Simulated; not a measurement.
# Ga4YLi3O4C4H2, PBE: a self-consistent calculation at fixed positions

Program: an electronic-structure code (development build), plane waves with its own PAW datasets. The cell is a stack of two films. It was generated, and needn't be a real material.

## Input

Lengths are in Å, energies in eV and positions fractional. Keys for the starting density, mixing and convergence are left out.

```yaml
crystal:
  lattice:
    - [3.912786, -0.047167, -0.140803]
    - [-0.313559, 7.103976, -0.117043]
    - [-0.322563, -0.153152, 8.751618]
  atoms:
    - { symbol: Ga, position: [0.859443, 0.245998, 0.23417] }
    - { symbol: Ga, position: [0.871288, 0.814941, 0.233473] }
    - { symbol: Ga, position: [0.367158, 0.340178, 0.075556] }
    - { symbol: Ga, position: [0.356888, 0.720887, 0.074632] }
    - { symbol: "Y", position: [0.36369, 0.029006, 0.384811] }
    - { symbol: Li, position: [0.364374, 0.533322, 0.385583] }
    - { symbol: O, position: [0.70074, 0.478722, 0.655079] }
    - { symbol: O, position: [0.03577, 0.869349, 0.832575] }
    - { symbol: O, position: [0.523616, 0.491212, 0.884088] }
    - { symbol: O, position: [0.198153, 0.854652, 0.61384] }
    - { symbol: C, position: [0.678348, 0.424286, 0.779776] }
    - { symbol: C, position: [0.049571, 0.936635, 0.723] }
    - { symbol: C, position: [0.827369, 0.234405, 0.793859] }
    - { symbol: C, position: [0.920918, 0.124206, 0.689552] }
    - { symbol: H, position: [0.827238, 0.186629, 0.903333] }
    - { symbol: H, position: [0.928071, 0.171762, 0.592239] }
    - { symbol: Li, position: [0.241552, 0.602721, 0.585981] }
    - { symbol: Li, position: [0.515597, 0.753978, 0.903546] }
kpoints:
  mp_grid: { grid: [5, 3, 2], shift: [0.5, 0.0, 0.5] }
magnetization:
  spin_polarized: false
scf:
  occupations: { method: fermi_dirac }
  lower_state_search: "off"
hamiltonian:
  pseudopotentials: { kind: paw }
  xc: pbe
basis:
  ecutwfc: 420
```

## Result

- Free energy: -22892.9893 eV per cell, -1271.8327 eV per atom (its zero depends on the PAW datasets)
- Energy extrapolated to zero smearing: -22892.8979 eV per cell
- Valence electrons: 114
- k-points at the start of the run: 15
- Spin: not polarised

Electrons near each atom are the smooth valence density's integral over a sphere (radii in Å: Ga 1.40, Y 1.40, Li 1.40, O 0.95, C 1.06, H 0.66). The spheres may overlap, only waves up to 11 Å⁻¹ are summed, and the values aren't ionic charges.

| Atom | Electrons |
|---|---|
| Ga 1 | 12.11 |
| Ga 2 | 12.18 |
| Ga 3 | 11.99 |
| Ga 4 | 12.34 |
| Y 5 | 8.94 |
| Li 6 | 2.53 |
| O 7 | 6.12 |
| O 8 | 6.29 |
| O 9 | 6.07 |
| O 10 | 5.98 |
| C 11 | 6.16 |
| C 12 | 6.42 |
| C 13 | 4.88 |
| C 14 | 5.04 |
| H 15 | 0.97 |
| H 16 | 1.12 |
| Li 17 | 3.18 |
| Li 18 | 4.50 |

Long-wave Fourier components of the smooth valence density, as its integral over the cell times exp(-iG·r), in electrons:

| h k l | d, Å | Re | Im |
|---|---|---|---|
| 0 0 1 | 8.730 | 14.3 | -8.44 |
| 0 1 0 | 7.096 | 0.94 | 3.35 |
| 0 1 -1 | 5.607 | -11.2 | 6.94 |
| 0 1 1 | 5.411 | -15.1 | -4.23 |
| 0 0 2 | 4.365 | -18.6 | -12.9 |
| 1 0 0 | 3.899 | -0.76 | -2.41 |
| 0 1 -2 | 3.780 | -12.7 | -2.04 |
| 1 0 -1 | 3.663 | -9.55 | -4.94 |
| 0 1 2 | 3.659 | -7.90 | 13.0 |
| 0 2 0 | 3.548 | -16.5 | 18.1 |
| 1 -1 0 | 3.504 | 6.85 | -3.91 |
| 1 0 1 | 3.465 | -11.8 | -2.33 |
| 1 1 0 | 3.336 | 33.3 | -2.32 |
| 0 2 -1 | 3.330 | -19.3 | -13.6 |

This state isn't known to be the ground state.
